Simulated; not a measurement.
# OCH2, PBE: a self-consistent calculation at fixed positions

Program: an electronic-structure code (development build), plane waves with its own PAW datasets. The system is an isolated atom, molecule or cluster in a periodic box.

## Input

Lengths are in Å, energies in eV and positions fractional. Keys for the starting density, mixing and convergence are left out.

```yaml
crystal:
  lattice:
    - [8.773099, 0.0, 0.0]
    - [0.0, 8.383326, 0.0]
    - [0.0, 0.0, 8.319808]
  atoms:
    - { symbol: O, position: [0.538506468, 0.418070958, 0.421262781] }
    - { symbol: C, position: [0.519217557, 0.522013149, 0.512014523] }
    - { symbol: H, position: [0.399496855, 0.520166817, 0.575198141] }
    - { symbol: H, position: [0.600503145, 0.581929042, 0.578737219] }
kpoints:
  mp_grid: { grid: [1, 1, 1], shift: [0.0, 0.0, 0.0] }
magnetization:
  spin_polarized: false
scf:
  occupations: { method: fermi_dirac, width: 0.0219 }
  lower_state_search: "off"
hamiltonian:
  pseudopotentials: { kind: paw }
  xc: pbe
basis:
  ecutwfc: 420
```

## Result

- Free energy: -848.3933 eV per cell, -212.0983 eV per atom (its zero depends on the PAW datasets)
- Energy extrapolated to zero smearing: -848.3933 eV per cell
- Valence electrons: 12
- k-points at the start of the run: 1
- Spin: not polarised

Electrons near each atom are the smooth valence density's integral over a sphere (radii in Å: O 0.95, C 1.06, H 0.66). The spheres may overlap, only waves up to 11 Å⁻¹ are summed, and the values aren't ionic charges.

| Atom | Electrons |
|---|---|
| O 1 | 6.00 |
| C 2 | 5.27 |
| H 3 | 0.80 |
| H 4 | 0.95 |

Long-wave Fourier components of the smooth valence density, as its integral over the cell times exp(-iG·r), in electrons:

| h k l | d, Å | Re | Im |
|---|---|---|---|
| 1 0 0 | 8.773 | -10.8 | 1.84 |
| 0 1 0 | 8.383 | -10.4 | -1.92 |
| 0 0 1 | 8.320 | -10.4 | -1.75 |
| 1 1 0 | 6.061 | 9.84 | 0.36 |
| 1 -1 0 | 6.061 | 8.93 | -3.37 |
| 1 0 1 | 6.037 | 10.0 | 0.17 |
| 1 0 -1 | 6.037 | 8.74 | -3.32 |
| 0 1 1 | 5.905 | 7.36 | 2.92 |
| 0 1 -1 | 5.905 | 10.7 | 0.18 |
| 1 1 1 | 4.899 | -7.59 | -1.99 |
| 1 1 -1 | 4.899 | -9.50 | 1.55 |
| 1 -1 1 | 4.899 | -9.86 | 1.83 |
| 1 -1 -1 | 4.899 | -5.73 | 3.79 |
| 2 0 0 | 4.386 | 7.97 | -3.10 |

This state isn't known to be the ground state.
